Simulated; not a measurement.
# Al, PBE: a self-consistent calculation at fixed positions

Program: an electronic-structure code (development build), plane waves with its own PAW datasets. The system is an isolated atom, molecule or cluster in a periodic box.

## Input

Lengths are in Å, energies in eV and positions fractional. Keys for the starting density, mixing and convergence are left out.

```yaml
crystal:
  lattice:
    - [8.728775, 0.0, 0.0]
    - [0.0, 6.937283, 0.0]
    - [0.0, 0.0, 6.016001]
  atoms:
    - { symbol: Al, position: [0.189548, 0.366119, 0.238691] }
kpoints:
  mp_grid: { grid: [1, 1, 1], shift: [0.0, 0.0, 0.0] }
magnetization:
  spin_polarized: false
scf:
  occupations: { method: fermi_dirac }
  lower_state_search: "off"
hamiltonian:
  pseudopotentials: { kind: paw }
  xc: pbe
basis:
  ecutwfc: 420
```

## Result

- Free energy: -534.0536 eV per cell, -534.0536 eV per atom (its zero depends on the PAW datasets)
- Energy extrapolated to zero smearing: -533.9401 eV per cell
- Valence electrons: 3
- k-points at the start of the run: 1
- Spin: not polarised

Electrons near each atom are the smooth valence density's integral over a sphere (radii in Å: Al 1.40). The spheres may overlap, only waves up to 11 Å⁻¹ are summed, and the values aren't ionic charges.

| Atom | Electrons |
|---|---|
| Al 1 | 1.52 |

Long-wave Fourier components of the smooth valence density, as its integral over the cell times exp(-iG·r), in electrons:

| h k l | d, Å | Re | Im |
|---|---|---|---|
| 1 0 0 | 8.729 | 0.85 | -2.12 |
| 0 1 0 | 6.937 | -1.41 | -1.57 |
| 0 0 1 | 6.016 | 0.14 | -1.96 |
| 1 1 0 | 5.431 | -1.53 | 0.56 |
| 1 -1 0 | 5.431 | 0.73 | 1.46 |
| 1 0 1 | 4.954 | -1.38 | -0.67 |
| 1 0 -1 | 4.954 | 1.46 | 0.47 |
| 0 1 1 | 4.545 | -1.12 | 0.86 |
| 0 1 -1 | 4.545 | 0.98 | -1.01 |
| 2 0 0 | 4.364 | -0.74 | -0.70 |
| 1 1 1 | 4.031 | 0.30 | 1.06 |
| 1 1 -1 | 4.031 | -0.45 | -1.01 |
| 1 -1 1 | 4.031 | 1.02 | -0.42 |
| 1 -1 -1 | 4.031 | -0.95 | 0.56 |

This state isn't known to be the ground state.
